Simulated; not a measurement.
# Ge4Br4Lu4, r2SCAN: a self-consistent calculation at fixed positions

Program: an electronic-structure code (development build), plane waves with its own PAW datasets. The cell is disordered. It was generated, and needn't be a real material.

## Input

Lengths are in Å, energies in eV and positions fractional. Keys for the starting density, mixing and convergence are left out.

```yaml
crystal:
  lattice:
    - [6.415284, -0.119431, -0.935167]
    - [0.724114, 7.120378, 0.291435]
    - [1.488217, -1.061234, 6.20303]
  atoms:
    - { symbol: Ge, position: [0.339051, 0.892183, 0.771307] }
    - { symbol: Ge, position: [0.963678, 0.013728, 0.910887] }
    - { symbol: Ge, position: [0.821381, 0.252909, 0.240912] }
    - { symbol: Ge, position: [0.571488, 0.077746, 0.008322] }
    - { symbol: Br, position: [0.699179, 0.14912, 0.60906] }
    - { symbol: Br, position: [0.206538, 0.276215, 0.669884] }
    - { symbol: Br, position: [0.509753, 0.418909, 0.921195] }
    - { symbol: Br, position: [0.191046, 0.422557, 0.196218] }
    - { symbol: Lu, position: [0.50207, 0.538286, 0.492399] }
    - { symbol: Lu, position: [0.983724, 0.655771, 0.589692] }
    - { symbol: Lu, position: [0.820444, 0.670279, 0.100444] }
    - { symbol: Lu, position: [0.25878, 0.955202, 0.321222] }
kpoints:
  mp_grid: { grid: [3, 3, 3], shift: [0.0, 0.0, 0.5] }
magnetization:
  spin_polarized: false
scf:
  occupations: { method: gaussian, width: 0.0473 }
  lower_state_search: "off"
hamiltonian:
  pseudopotentials: { kind: paw }
  xc: r2scan
total_charge: 1
basis:
  ecutwfc: 500
```

## Result

- Free energy: -87368.5679 eV per cell, -7280.7140 eV per atom (its zero depends on the PAW datasets)
- Energy extrapolated to zero smearing: -87368.5634 eV per cell
- Valence electrons: 183
- k-points at the start of the run: 14
- Spin: not polarised

Electrons near each atom are the smooth valence density's integral over a sphere (radii in Å: Ge 1.40, Br 1.40, Lu 1.40). The spheres may overlap, only waves up to 11 Å⁻¹ are summed, and the values aren't ionic charges.

| Atom | Electrons |
|---|---|
| Ge 1 | 12.84 |
| Ge 2 | 12.92 |
| Ge 3 | 12.82 |
| Ge 4 | 12.96 |
| Br 5 | 6.13 |
| Br 6 | 6.17 |
| Br 7 | 6.26 |
| Br 8 | 6.17 |
| Lu 9 | 22.74 |
| Lu 10 | 22.73 |
| Lu 11 | 22.68 |
| Lu 12 | 22.61 |

Long-wave Fourier components of the smooth valence density, as its integral over the cell times exp(-iG·r), in electrons:

| h k l | d, Å | Re | Im |
|---|---|---|---|
| 0 1 0 | 7.100 | 2.17 | 22.7 |
| 1 0 0 | 6.433 | 4.04 | 4.47 |
| 0 0 1 | 6.401 | -7.55 | -10.6 |
| 0 1 -1 | 5.034 | 34.2 | -11.9 |
| 1 1 0 | 4.985 | 6.14 | -7.79 |
| 1 0 1 | 4.785 | 13.9 | 25.6 |
| 1 -1 0 | 4.575 | -2.07 | -39.7 |
| 0 1 1 | 4.516 | 21.5 | -10.1 |
| 1 0 -1 | 4.324 | -1.04 | 25.9 |
| 1 -1 1 | 4.000 | -6.28 | 6.25 |
| 1 1 1 | 3.937 | -40.6 | 8.41 |
| 1 1 -1 | 3.929 | 0.62 | 7.75 |
| 0 2 0 | 3.550 | 22.4 | -27.6 |
| 1 -1 -1 | 3.495 | 8.38 | 4.20 |

This state isn't known to be the ground state.
